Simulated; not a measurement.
# NaO2, PBE: a self-consistent calculation at fixed positions

Program: an electronic-structure code (development build), plane waves with its own PAW datasets. The cell is a known structure type with other elements put in, then strained and with its atoms displaced. It was generated, and needn't be a real material.

## Input

Lengths are in Å, energies in eV and positions fractional. Keys for the starting density, mixing and convergence are left out.

```yaml
crystal:
  lattice:
    - [-0.049782, 2.744737, 2.794972]
    - [2.723354, 0.038135, 2.707056]
    - [2.730784, 2.664251, 0.030704]
  atoms:
    - { symbol: Na, position: [0.998989, 0.021298, 0.992544] }
    - { symbol: O, position: [0.195356, 0.271889, 0.252366] }
    - { symbol: O, position: [0.73292, 0.754029, 0.746913] }
kpoints:
  mp_grid: { grid: [6, 6, 6], shift: [0.0, 0.0, 0.5] }
magnetization:
  spin_polarized: false
scf:
  occupations: { method: cold, width: 0.0297 }
  lower_state_search: "off"
hamiltonian:
  pseudopotentials: { kind: paw }
  xc: pbe
basis:
  ecutwfc: 420
```

## Result

- Free energy: -2614.7290 eV per cell, -871.5763 eV per atom (its zero depends on the PAW datasets)
- Energy extrapolated to zero smearing: -2614.7290 eV per cell
- Valence electrons: 21
- k-points at the start of the run: 108
- Spin: not polarised

Electrons near each atom are the smooth valence density's integral over a sphere (radii in Å: Na 1.40, O 0.95). The spheres may overlap, only waves up to 11 Å⁻¹ are summed, and the values aren't ionic charges.

| Atom | Electrons |
|---|---|
| Na 1 | 8.56 |
| O 2 | 5.20 |
| O 3 | 5.20 |

Long-wave Fourier components of the smooth valence density, as the integral over the cell of the density times exp(-iG·r), in electrons:

| h k l | d, Å | Re | Im |
|---|---|---|---|
| 1 0 0 | 3.229 | 7.90 | 0.27 |
| 1 1 1 | 3.153 | 6.39 | -0.61 |
| 0 0 1 | 3.103 | 6.60 | 0.32 |
| 0 1 0 | 3.093 | 6.20 | -0.86 |
| 0 1 1 | 2.751 | -1.60 | 0.08 |
| 1 1 0 | 2.733 | -1.56 | -1.97 |
| 1 0 1 | 2.683 | -1.34 | -1.45 |
| 1 0 -1 | 1.959 | 10.6 | 1.01 |
| 2 1 1 | 1.958 | 10.4 | 1.62 |
| 1 -1 0 | 1.935 | 10.3 | 2.36 |
| 1 2 1 | 1.920 | 10.4 | -0.75 |
| 1 1 2 | 1.907 | 10.4 | 0.62 |
| 0 1 -1 | 1.875 | 10.2 | -1.34 |
| 2 1 0 | 1.679 | 3.79 | -0.82 |

This state isn't known to be the ground state.
